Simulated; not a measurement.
# Si2N2, Hartree-Fock: a self-consistent calculation at fixed positions

Program: an electronic-structure code (development build), plane waves with its own PAW datasets. The cell is a known structure type with other elements put in, at an estimated volume. It was generated, and needn't be a real material.

## Input

Lengths are in Å, energies in eV and positions fractional. Keys for the starting density, mixing and convergence are left out.

```yaml
crystal:
  lattice:
    - [1.475508, 2.555666, 0.0]
    - [-2.951028, 0.0, 0.0]
    - [0.0, 0.0, 7.850425]
  atoms:
    - { symbol: Si, position: [0.66667, 0.33334, 0.25] }
    - { symbol: Si, position: [0.33333, 0.66667, 0.75] }
    - { symbol: "N", position: [0.66667, 0.33334, 0.75] }
    - { symbol: "N", position: [0.33333, 0.66667, 0.25] }
kpoints:
  mp_grid: { grid: [4, 4, 1], shift: [0, 0, 0] }
magnetization:
  spin_polarized: false
scf:
  occupations: { method: fermi_dirac }
hamiltonian:
  pseudopotentials: { kind: paw }
  xc: hf
basis:
  ecutwfc: 420
```

## Result

The hybrid ran on the mesh above. Its free energy and density were then corrected to a 7×7×3 mesh, by adding the change that a PBE run showed between the two meshes.

- Free energy: -1998.6306 eV per cell, -499.6576 eV per atom (its zero depends on the PAW datasets)
- Valence electrons: 18
- k-points at the start of the run: 4
- Spin: not polarised

Electrons near each atom are the smooth valence density's integral over a sphere (radii in Å: Si 1.40, N 1.02). The spheres may overlap, only waves up to 11 Å⁻¹ are summed, and the values aren't ionic charges.

| Atom | Electrons |
|---|---|
| Si 1 | 5.05 |
| Si 2 | 5.05 |
| N 3 | 5.42 |
| N 4 | 5.42 |

Long-wave Fourier components of the smooth valence density, as its integral over the cell times exp(-iG·r), in electrons:

| h k l | d, Å | Re | Im |
|---|---|---|---|
| 0 0 2 | 3.925 | -11.0 | 0.00 |
| 0 1 0 | 2.556 | -3.71 | 0.00 |
| 1 0 0 | 2.556 | -3.71 | 0.00 |
| 1 -1 0 | 2.556 | -3.71 | 0.00 |
| 0 1 1 | 2.430 | 4.41 | 0.00 |
| 0 1 -1 | 2.430 | -4.41 | 0.00 |
| 1 0 1 | 2.430 | -4.41 | 0.00 |
| 1 0 -1 | 2.430 | 4.41 | 0.00 |
| 1 -1 1 | 2.430 | 4.41 | 0.00 |
| 1 -1 -1 | 2.430 | -4.41 | 0.00 |
| 0 1 2 | 2.142 | 2.72 | 0.00 |
| 0 1 -2 | 2.142 | 2.72 | 0.00 |
| 1 0 2 | 2.142 | 2.72 | 0.00 |
| 1 0 -2 | 2.142 | 2.72 | 0.00 |

A later search on this cell and these settings reached a lower state, so the state above isn't the ground state.
